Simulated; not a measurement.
# O6Ti2B2, a composed functional: a self-consistent calculation at fixed positions

Program: an electronic-structure code (development build), plane waves with its own PAW datasets. The cell matches entry 8103469 of the Crystallography Open Database, at 1.023 times its volume per atom.

## Input

Lengths are in Å, energies in eV and positions fractional. Keys for the starting density, mixing and convergence are left out.

```yaml
crystal:
  lattice:
    - [2.35402672, 1.35910115, 5.02126198]
    - [-2.35402672, 1.35910115, 5.02126198]
    - [0.0, -2.71819223, 5.02126198]
  atoms:
    - { symbol: O, position: [0.95163, 0.25, 0.54837] }
    - { symbol: O, position: [0.54837, 0.95163, 0.25] }
    - { symbol: O, position: [0.25, 0.54837, 0.95163] }
    - { symbol: O, position: [0.04837, 0.75, 0.45163] }
    - { symbol: O, position: [0.45163, 0.04837, 0.75] }
    - { symbol: O, position: [0.75, 0.45163, 0.04837] }
    - { symbol: Ti, position: [0.0, 0.0, 0.0] }
    - { symbol: Ti, position: [0.5, 0.5, 0.5] }
    - { symbol: B, position: [0.25, 0.25, 0.25] }
    - { symbol: B, position: [0.75, 0.75, 0.75] }
kpoints:
  mp_grid: { grid: [5, 5, 5], shift: [0.0, 0.0, 0.0] }
magnetization:
  spin_polarized: false
scf:
  occupations: { method: fermi_dirac }
  lower_state_search: "off"
hamiltonian:
  pseudopotentials: { kind: paw }
  xc: { exchange: b88, correlation: none }
basis:
  ecutwfc: 420
```

## Result

- Free energy: -8639.6074 eV per cell, -863.9607 eV per atom (its zero depends on the PAW datasets)
- Energy extrapolated to zero smearing: -8639.4367 eV per cell
- Valence electrons: 66
- k-points at the start of the run: 19
- Spin: not polarised

Electrons near each atom are the smooth valence density's integral over a sphere (radii in Å: O 0.95, Ti 1.40, B 1.15). The spheres may overlap, only waves up to 11 Å⁻¹ are summed, and the values aren't ionic charges.

| Atom | Electrons |
|---|---|
| O 1 | 5.90 |
| O 2 | 5.90 |
| O 3 | 5.90 |
| O 4 | 5.90 |
| O 5 | 5.90 |
| O 6 | 5.90 |
| Ti 7 | 11.20 |
| Ti 8 | 11.20 |
| B 9 | 4.97 |
| B 10 | 4.97 |

Long-wave Fourier components of the smooth valence density, as its integral over the cell times exp(-iG·r), in electrons:

| h k l | d, Å | Re | Im |
|---|---|---|---|
| 0 1 1 | 3.586 | 9.35 | 0.00 |
| 1 0 1 | 3.586 | 9.35 | 0.00 |
| 1 1 0 | 3.586 | 9.35 | 0.00 |
| 1 2 1 | 2.767 | 19.0 | 0.00 |
| 2 1 1 | 2.767 | 19.0 | 0.00 |
| 1 1 2 | 2.767 | 19.0 | 0.00 |
| 2 2 2 | 2.511 | -13.1 | 0.00 |
| 1 -1 0 | 2.354 | 2.49 | 0.00 |
| 0 1 -1 | 2.354 | 2.49 | 0.00 |
| 1 0 -1 | 2.354 | 2.49 | 0.00 |
| 0 2 1 | 2.131 | 16.6 | 0.00 |
| 2 0 1 | 2.131 | -16.6 | 0.00 |
| 0 1 2 | 2.131 | -16.6 | 0.00 |
| 1 0 2 | 2.131 | 16.6 | 0.00 |

This state isn't known to be the ground state.
